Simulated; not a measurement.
# Ce2Ag2Ge2, a composed functional: a self-consistent calculation at fixed positions

Program: an electronic-structure code (development build), plane waves with its own PAW datasets. The cell is strained, with displaced atoms. It was generated, and needn't be a real material.

## Input

Lengths are in Å, energies in eV and positions fractional. Keys for the starting density, mixing and convergence are left out.

```yaml
crystal:
  lattice:
    - [2.351539, 3.914024, -0.060585]
    - [-2.167126, 3.807553, -0.060451]
    - [-0.000228, -0.118576, 7.301151]
  atoms:
    - { symbol: Ce, position: [0.011751, 0.997561, 0.2515] }
    - { symbol: Ce, position: [0.992878, 0.997512, 0.75368] }
    - { symbol: Ag, position: [0.343411, 0.325097, 0.005425] }
    - { symbol: Ag, position: [0.668327, 0.66364, 0.507843] }
    - { symbol: Ge, position: [0.318599, 0.339198, 0.459666] }
    - { symbol: Ge, position: [0.667517, 0.664684, 0.954866] }
kpoints:
  mp_grid: { grid: [5, 5, 3], shift: [0.0, 0.0, 0.0] }
magnetization:
  spin_polarized: false
scf:
  occupations: { method: fermi_dirac, width: 0.0149 }
  lower_state_search: "off"
hamiltonian:
  pseudopotentials: { kind: paw }
  xc: { exchange: b88, correlation: lyp }
basis:
  ecutwfc: 420
```

## Result

- Free energy: -37013.2922 eV per cell, -6168.8820 eV per atom (its zero depends on the PAW datasets)
- Energy extrapolated to zero smearing: -37013.2830 eV per cell
- Valence electrons: 90
- k-points at the start of the run: 38
- Spin: not polarised

Electrons near each atom are the smooth valence density's integral over a sphere (radii in Å: Ce 1.40, Ag 1.40, Ge 1.40). The spheres may overlap, only waves up to 11 Å⁻¹ are summed, and the values aren't ionic charges.

| Atom | Electrons |
|---|---|
| Ce 1 | 9.38 |
| Ce 2 | 9.39 |
| Ag 3 | 18.31 |
| Ag 4 | 18.32 |
| Ge 5 | 13.15 |
| Ge 6 | 13.16 |

Long-wave Fourier components of the smooth valence density, as its integral over the cell times exp(-iG·r), in electrons:

| h k l | d, Å | Re | Im |
|---|---|---|---|
| 0 0 1 | 7.298 | 0.04 | 0.65 |
| 1 0 0 | 3.979 | -12.4 | -0.08 |
| 1 1 0 | 3.856 | -13.0 | -0.34 |
| 0 1 0 | 3.818 | -12.9 | -0.17 |
| 0 0 2 | 3.649 | 34.7 | 9.13 |
| 1 0 -1 | 3.517 | 5.18 | -5.20 |
| 1 0 1 | 3.471 | -8.23 | -5.99 |
| 1 1 -1 | 3.455 | -4.41 | 6.94 |
| 0 1 -1 | 3.407 | 6.92 | -6.57 |
| 1 1 1 | 3.365 | 5.75 | 6.60 |
| 0 1 1 | 3.360 | -4.54 | -6.98 |
| 1 0 -2 | 2.711 | -26.9 | 3.00 |
| 1 1 -2 | 2.694 | -27.1 | 3.68 |
| 1 0 2 | 2.669 | -26.2 | -3.02 |

This state isn't known to be the ground state.
